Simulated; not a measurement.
# Pd2Eu2Tl4, PBE: a self-consistent calculation at fixed positions

Program: an electronic-structure code (development build), plane waves with its own PAW datasets. The cell is strained, with displaced atoms. It was generated, and needn't be a real material.

## Input

Lengths are in Å, energies in eV and positions fractional. Keys for the starting density, mixing and convergence are left out.

```yaml
crystal:
  lattice:
    - [4.578236, -0.003474, -0.007103]
    - [2.293308, -5.410242, -0.083604]
    - [0.01291, -0.120615, -8.083535]
  atoms:
    - { symbol: Pd, position: [0.270327, 0.421294, 0.753461] }
    - { symbol: Pd, position: [0.717101, 0.562322, 0.246222] }
    - { symbol: Eu, position: [0.550043, 0.876379, 0.753947] }
    - { symbol: Eu, position: [0.415345, 0.152705, 0.253398] }
    - { symbol: Tl, position: [0.129388, 0.730249, 0.447153] }
    - { symbol: Tl, position: [0.874975, 0.292864, 0.935988] }
    - { symbol: Tl, position: [0.853947, 0.288985, 0.552785] }
    - { symbol: Tl, position: [0.165546, 0.71425, 0.050869] }
kpoints:
  mp_grid: { grid: [4, 4, 3], shift: [0.5, 0.5, 0.0] }
magnetization:
  spin_polarized: false
scf:
  occupations: { method: fermi_dirac }
  lower_state_search: "off"
hamiltonian:
  pseudopotentials: { kind: paw }
  xc: pbe
basis:
  ecutwfc: 420
```

## Result

- Free energy: -77245.1284 eV per cell, -9655.6410 eV per atom (its zero depends on the PAW datasets)
- Energy extrapolated to zero smearing: -77244.1999 eV per cell
- Valence electrons: 122
- k-points at the start of the run: 24
- Spin: not polarised

Electrons near each atom are the smooth valence density's integral over a sphere (radii in Å: Pd 1.40, Eu 1.40, Tl 1.40). The spheres may overlap, only waves up to 11 Å⁻¹ are summed, and the values aren't ionic charges.

| Atom | Electrons |
|---|---|
| Pd 1 | 17.31 |
| Pd 2 | 17.26 |
| Eu 3 | 14.71 |
| Eu 4 | 14.69 |
| Tl 5 | 11.34 |
| Tl 6 | 11.39 |
| Tl 7 | 11.37 |
| Tl 8 | 11.36 |

Long-wave Fourier components of the smooth valence density, as its integral over the cell times exp(-iG·r), in electrons:

| h k l | d, Å | Re | Im |
|---|---|---|---|
| 0 0 1 | 8.081 | 0.57 | 0.90 |
| 0 1 0 | 5.407 | -19.5 | -2.74 |
| 0 1 1 | 4.557 | 4.47 | 2.35 |
| 0 1 -1 | 4.433 | -7.58 | -1.13 |
| 1 1 0 | 4.218 | -6.98 | -2.90 |
| 1 0 0 | 4.214 | -3.80 | -3.43 |
| 0 0 2 | 4.040 | -24.5 | 2.18 |
| 1 1 1 | 3.762 | -7.74 | -4.02 |
| 1 0 -1 | 3.750 | -9.53 | -2.55 |
| 1 0 1 | 3.723 | 7.61 | -0.93 |
| 1 1 -1 | 3.717 | 6.59 | 1.08 |
| 0 1 2 | 3.284 | 5.26 | 4.19 |
| 0 1 -2 | 3.191 | 3.29 | 2.52 |
| 1 1 2 | 2.939 | 35.8 | -0.90 |

This state isn't known to be the ground state.
